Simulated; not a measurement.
# Mg2K2As2, r2SCAN: a self-consistent calculation at fixed positions

Program: an electronic-structure code (development build), plane waves with its own PAW datasets. The cell is a known structure type with other elements put in, then strained and with its atoms displaced. It was generated, and needn't be a real material.

## Input

Lengths are in Å, energies in eV and positions fractional. Keys for the starting density, mixing and convergence are left out.

```yaml
crystal:
  lattice:
    - [4.958496, 0.066532, -0.026396]
    - [0.066532, 4.538777, 0.125262]
    - [-0.042608, 0.202198, 7.804103]
  atoms:
    - { symbol: Mg, position: [0.068204, 0.028447, 0.975174] }
    - { symbol: Mg, position: [0.467204, 0.509704, 0.024518] }
    - { symbol: K, position: [0.468355, 0.993022, 0.648919] }
    - { symbol: K, position: [0.049902, 0.484662, 0.377864] }
    - { symbol: As, position: [0.5234, 0.985046, 0.20957] }
    - { symbol: As, position: [0.984434, 0.472891, 0.763825] }
kpoints:
  mp_grid: { grid: [4, 4, 3], shift: [0.0, 0.0, 0.0] }
magnetization:
  spin_polarized: false
scf:
  occupations: { method: cold, width: 0.0605 }
  lower_state_search: "off"
hamiltonian:
  pseudopotentials: { kind: paw }
  xc: r2scan
basis:
  ecutwfc: 500
```

## Result

- Free energy: -16670.6992 eV per cell, -2778.4499 eV per atom (its zero depends on the PAW datasets)
- Energy extrapolated to zero smearing: -16670.6992 eV per cell
- Valence electrons: 68
- k-points at the start of the run: 26
- Spin: not polarised

Electrons near each atom are the smooth valence density's integral over a sphere (radii in Å: Mg 1.40, K 1.40, As 1.40). The spheres may overlap, only waves up to 11 Å⁻¹ are summed, and the values aren't ionic charges.

| Atom | Electrons |
|---|---|
| Mg 1 | 8.83 |
| Mg 2 | 8.82 |
| K 3 | 7.85 |
| K 4 | 7.85 |
| As 5 | 14.04 |
| As 6 | 14.04 |

Long-wave Fourier components of the smooth valence density, as the integral over the cell of the density times exp(-iG·r), in electrons:

| h k l | d, Å | Re | Im |
|---|---|---|---|
| 0 0 1 | 7.795 | 12.6 | 1.34 |
| 1 0 0 | 4.957 | -0.70 | -5.61 |
| 0 1 0 | 4.533 | 0.03 | -2.26 |
| 1 0 -1 | 4.205 | -3.64 | -19.1 |
| 1 0 1 | 4.160 | -2.73 | 14.7 |
| 0 1 1 | 4.013 | 5.41 | -12.1 |
| 0 0 2 | 3.898 | -8.74 | -3.40 |
| 0 1 -1 | 3.830 | -0.17 | 10.8 |
| 1 1 0 | 3.393 | -19.0 | -5.63 |
| 1 -1 0 | 3.299 | -17.4 | 4.82 |
| 1 1 1 | 3.149 | 21.9 | -3.86 |
| 1 -1 -1 | 3.090 | 12.5 | 1.12 |
| 1 0 -2 | 3.082 | -1.66 | -26.9 |
| 1 1 -1 | 3.076 | 10.2 | -2.53 |

This state isn't known to be the ground state.
